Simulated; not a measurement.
# P2Zr2Cu2, a composed functional: a self-consistent calculation at fixed positions

Program: an electronic-structure code (development build), plane waves with its own PAW datasets. The cell is a known structure type with other elements put in, then strained and with its atoms displaced. It was generated, and needn't be a real material.

## Input

Lengths are in Å, energies in eV and positions fractional. Keys for the starting density, mixing and convergence are left out.

```yaml
crystal:
  lattice:
    - [3.937759, -0.042902, 0.056092]
    - [-2.006034, 3.33618, -0.032539]
    - [0.104703, -0.009684, 7.200931]
  atoms:
    - { symbol: P, position: [0.341536, 0.671314, 0.247801] }
    - { symbol: P, position: [0.666265, 0.339533, 0.746233] }
    - { symbol: Zr, position: [0.010794, 0.008637, 0.00011] }
    - { symbol: Zr, position: [0.0025, 0.004751, 0.508883] }
    - { symbol: Cu, position: [0.335518, 0.660632, 0.745765], spin: 1.0 }
    - { symbol: Cu, position: [0.668032, 0.335554, 0.251198], spin: 1.0 }
kpoints:
  mp_grid: { grid: [3, 3, 2], shift: [0, 0, 0] }
magnetization:
  spin_polarized: true
scf:
  occupations: { method: fermi_dirac }
hamiltonian:
  pseudopotentials: { kind: paw }
  xc:
    exchange: pbe
    correlation: pbe
    exx: { coeff: 0.457, omega: 0.224 }
basis:
  ecutwfc: 420
```

## Result

The hybrid ran on the mesh above. Its free energy and density were then corrected to a 5×5×3 mesh, by adding the change that a PBE run showed between the two meshes.

- Free energy: -23141.6692 eV per cell, -3856.9449 eV per atom (its zero depends on the PAW datasets)
- Valence electrons: 72
- k-points at the start of the run: 10
- Spin: collinear, with every site's spin moment under 0.01 μB

Electrons near each atom are the smooth valence density's integral over a sphere (radii in Å: P 1.39, Zr 1.40, Cu 1.40). The spheres may overlap, only waves up to 11 Å⁻¹ are summed, and the values aren't ionic charges.

| Atom | Electrons |
|---|---|
| P 1 | 4.92 |
| P 2 | 4.96 |
| Zr 3 | 9.84 |
| Zr 4 | 9.87 |
| Cu 5 | 19.31 |
| Cu 6 | 19.27 |

Long-wave Fourier components of the smooth valence density, as its integral over the cell times exp(-iG·r), in electrons:

| h k l | d, Å | Re | Im |
|---|---|---|---|
| 0 0 1 | 7.199 | -0.64 | 0.57 |
| 0 0 2 | 3.599 | -22.2 | -1.61 |
| 1 -1 0 | 3.417 | -3.44 | 0.33 |
| 1 0 0 | 3.352 | -4.63 | -0.32 |
| 0 1 0 | 3.314 | -5.20 | -0.67 |
| 1 -1 1 | 3.119 | -22.6 | 0.64 |
| 1 0 1 | 3.066 | 22.7 | 0.01 |
| 1 -1 -1 | 3.056 | 23.0 | -1.35 |
| 0 1 -1 | 3.013 | 22.2 | -0.26 |
| 1 0 -1 | 3.012 | -22.1 | -0.26 |
| 0 1 1 | 3.008 | -21.7 | -0.40 |
| 1 -1 2 | 2.511 | 23.7 | -0.53 |
| 1 0 2 | 2.482 | 22.6 | -0.77 |
| 1 -1 -2 | 2.447 | 21.3 | -0.02 |

This state isn't known to be the ground state.
